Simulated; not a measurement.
# Pt8Sn4Cd4Zn10O10, PBE: a self-consistent calculation at fixed positions

Program: an electronic-structure code (development build), plane waves with its own PAW datasets. The cell is a stack of two films. It was generated, and needn't be a real material.

## Input

Lengths are in Å, energies in eV and positions fractional. Keys for the starting density, mixing and convergence are left out.

```yaml
crystal:
  lattice:
    - [3.196071, 0.080581, 5.0e-06]
    - [-0.163955, -6.622268, -0.145678]
    - [4.4e-05, 0.59951, 26.865436]
  atoms:
    - { symbol: Pt, position: [0.374595, 0.284044, 0.0336] }
    - { symbol: Pt, position: [0.34347, 0.263037, 0.16739] }
    - { symbol: Pt, position: [0.450637, 0.271016, 0.295896] }
    - { symbol: Pt, position: [0.389385, 0.26549, 0.430748] }
    - { symbol: Pt, position: [0.363522, 0.792543, 0.038465] }
    - { symbol: Pt, position: [0.348145, 0.812121, 0.169997] }
    - { symbol: Pt, position: [0.405815, 0.802944, 0.299078] }
    - { symbol: Pt, position: [0.372085, 0.811707, 0.437047] }
    - { symbol: Sn, position: [0.865775, 0.032187, 0.098241] }
    - { symbol: Sn, position: [0.917756, 0.030142, 0.234918] }
    - { symbol: Sn, position: [0.876397, 0.028506, 0.369189] }
    - { symbol: Sn, position: [0.905657, 0.045709, 0.505969] }
    - { symbol: Cd, position: [0.897418, 0.533836, 0.103189] }
    - { symbol: Cd, position: [0.91344, 0.5243, 0.233189] }
    - { symbol: Cd, position: [0.876813, 0.532455, 0.362553] }
    - { symbol: Cd, position: [0.866863, 0.517934, 0.502617] }
    - { symbol: Zn, position: [0.211571, 0.1584, 0.578887] }
    - { symbol: Zn, position: [0.696374, 0.143538, 0.671898] }
    - { symbol: Zn, position: [0.174383, 0.164841, 0.760857] }
    - { symbol: Zn, position: [0.717069, 0.132045, 0.843494] }
    - { symbol: Zn, position: [0.213203, 0.151238, 0.93558] }
    - { symbol: Zn, position: [0.696851, 0.652753, 0.611585] }
    - { symbol: Zn, position: [0.187029, 0.658778, 0.694794] }
    - { symbol: Zn, position: [0.707826, 0.666792, 0.78655] }
    - { symbol: Zn, position: [0.194406, 0.653042, 0.877413] }
    - { symbol: Zn, position: [0.664457, 0.615527, 0.961977] }
    - { symbol: O, position: [0.190632, 0.546756, 0.5832] }
    - { symbol: O, position: [0.688719, 0.53286, 0.665744] }
    - { symbol: O, position: [0.170393, 0.544444, 0.757276] }
    - { symbol: O, position: [0.665162, 0.534355, 0.848308] }
    - { symbol: O, position: [0.211198, 0.521155, 0.936727] }
    - { symbol: O, position: [0.659814, 0.031345, 0.616788] }
    - { symbol: O, position: [0.19196, 0.023705, 0.69787] }
    - { symbol: O, position: [0.706321, 0.073007, 0.788403] }
    - { symbol: O, position: [0.180515, 0.040628, 0.880549] }
    - { symbol: O, position: [0.727949, 0.048651, 0.964807] }
kpoints:
  mp_grid: { grid: [6, 3, 1], shift: [0.5, 0.0, 0.5] }
magnetization:
  spin_polarized: false
scf:
  occupations: { method: fermi_dirac, width: 0.0126 }
  lower_state_search: "off"
hamiltonian:
  pseudopotentials: { kind: paw }
  xc: pbe
basis:
  ecutwfc: 420
```

## Result

- Free energy: -196153.7908 eV per cell, -5448.7164 eV per atom (its zero depends on the PAW datasets)
- Energy extrapolated to zero smearing: -196153.7872 eV per cell
- Valence electrons: 460
- k-points at the start of the run: 9
- Spin: not polarised

Electrons near each atom are the smooth valence density's integral over a sphere (radii in Å: Pt 1.40, Sn 1.40, Cd 1.40, Zn 1.40, O 0.95). The spheres may overlap, only waves up to 11 Å⁻¹ are summed, and the values aren't ionic charges.

| Atom | Electrons |
|---|---|
| Pt 1 | 16.70 |
| Pt 2 | 16.92 |
| Pt 3 | 16.94 |
| Pt 4 | 16.89 |
| Pt 5 | 16.84 |
| Pt 6 | 16.93 |
| Pt 7 | 16.92 |
| Pt 8 | 16.85 |
| Sn 9 | 12.27 |
| Sn 10 | 12.40 |
| Sn 11 | 12.31 |
| Sn 12 | 12.36 |
| Cd 13 | 18.72 |
| Cd 14 | 18.76 |
| Cd 15 | 18.71 |
| Cd 16 | 18.62 |
| Zn 17 | 11.47 |
| Zn 18 | 12.65 |
| Zn 19 | 12.15 |
| Zn 20 | 13.06 |
| Zn 21 | 12.78 |
| Zn 22 | 12.56 |
| Zn 23 | 11.88 |
| Zn 24 | 11.77 |
| Zn 25 | 11.94 |
| Zn 26 | 12.11 |
| O 27 | 5.62 |
| O 28 | 5.78 |
| O 29 | 5.68 |
| O 30 | 5.67 |
| O 31 | 5.80 |
| O 32 | 5.77 |
| O 33 | 5.69 |
| O 34 | 6.01 |
| O 35 | 5.82 |
| O 36 | 5.54 |

Long-wave Fourier components of the smooth valence density, as its integral over the cell times exp(-iG·r), in electrons:

| h k l | d, Å | Re | Im |
|---|---|---|---|
| 0 0 1 | 26.846 | 1.87 | -39.3 |
| 0 0 2 | 13.423 | -7.92 | -0.41 |
| 0 0 3 | 8.949 | -0.35 | -10.6 |
| 0 0 4 | 6.711 | -2.30 | 4.18 |
| 0 1 0 | 6.611 | -11.2 | -2.83 |
| 0 1 -1 | 6.486 | -0.01 | -3.58 |
| 0 1 1 | 6.354 | 1.97 | 9.43 |
| 0 1 -2 | 6.038 | -5.78 | -4.61 |
| 0 1 2 | 5.829 | -2.06 | -0.67 |
| 0 1 -3 | 5.434 | -2.93 | 8.63 |
| 0 0 5 | 5.369 | -4.59 | -13.7 |
| 0 1 3 | 5.208 | 2.62 | 1.75 |
| 0 1 -4 | 4.818 | -0.69 | -10.0 |
| 0 1 4 | 4.609 | -2.95 | -0.51 |

This state isn't known to be the ground state.
